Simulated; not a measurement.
# Ag2La2Br4, HSE06: a self-consistent calculation at fixed positions

Program: an electronic-structure code (development build), plane waves with its own PAW datasets. The cell is a known structure type with other elements put in, at an estimated volume. It was generated, and needn't be a real material.

## Input

Lengths are in Å, energies in eV and positions fractional. Keys for the starting density, mixing and convergence are left out.

```yaml
crystal:
  lattice:
    - [4.406322, 0.0, 0.0]
    - [0.0, 4.406322, 0.0]
    - [0.0, 0.0, 10.904106]
  atoms:
    - { symbol: Ag, position: [0.75, 0.25, 0.0] }
    - { symbol: Ag, position: [0.25, 0.75, 0.0] }
    - { symbol: La, position: [0.25, 0.25, 0.7651] }
    - { symbol: La, position: [0.75, 0.75, 0.2349] }
    - { symbol: Br, position: [0.25, 0.25, 0.322] }
    - { symbol: Br, position: [0.75, 0.75, 0.678] }
    - { symbol: Br, position: [0.75, 0.25, 0.5] }
    - { symbol: Br, position: [0.25, 0.75, 0.5] }
kpoints:
  mp_grid: { grid: [3, 3, 1], shift: [0, 0, 0] }
magnetization:
  spin_polarized: false
scf:
  occupations: { method: cold, width: 0.039 }
hamiltonian:
  pseudopotentials: { kind: paw }
  xc: hse06
basis:
  ecutwfc: 420
```

## Result

The hybrid ran on the mesh above. Its free energy and density were then corrected to a 4×4×2 mesh, by adding the change that a PBE run showed between the two meshes.

- Free energy: -38841.1091 eV per cell, -4855.1386 eV per atom (its zero depends on the PAW datasets)
- Valence electrons: 88
- k-points at the start of the run: 3
- Spin: not polarised

Electrons near each atom are the smooth valence density's integral over a sphere (radii in Å: Ag 1.40, La 1.40, Br 1.40). The spheres may overlap, only waves up to 11 Å⁻¹ are summed, and the values aren't ionic charges.

| Atom | Electrons |
|---|---|
| Ag 1 | 18.01 |
| Ag 2 | 18.01 |
| La 3 | 7.97 |
| La 4 | 7.97 |
| Br 5 | 6.13 |
| Br 6 | 6.13 |
| Br 7 | 6.19 |
| Br 8 | 6.19 |

Long-wave Fourier components of the smooth valence density, as its integral over the cell times exp(-iG·r), in electrons:

| h k l | d, Å | Re | Im |
|---|---|---|---|
| 0 0 1 | 10.904 | 19.7 | 0.00 |
| 0 0 2 | 5.452 | 23.0 | 0.00 |
| 0 1 1 | 4.085 | 3.80 | 0.00 |
| 0 1 -1 | 4.085 | -3.80 | 0.00 |
| 1 0 1 | 4.085 | 3.80 | 0.00 |
| 1 0 -1 | 4.085 | -3.80 | 0.00 |
| 0 0 3 | 3.635 | 25.3 | 0.00 |
| 0 1 2 | 3.427 | 7.20 | 0.00 |
| 0 1 -2 | 3.427 | -7.20 | 0.00 |
| 1 0 2 | 3.427 | 7.20 | 0.00 |
| 1 0 -2 | 3.427 | -7.20 | 0.00 |
| 1 1 0 | 3.116 | 17.6 | 0.00 |
| 1 -1 0 | 3.116 | -17.6 | 0.00 |
| 1 1 1 | 2.996 | 21.1 | 0.00 |

This state isn't known to be the ground state.
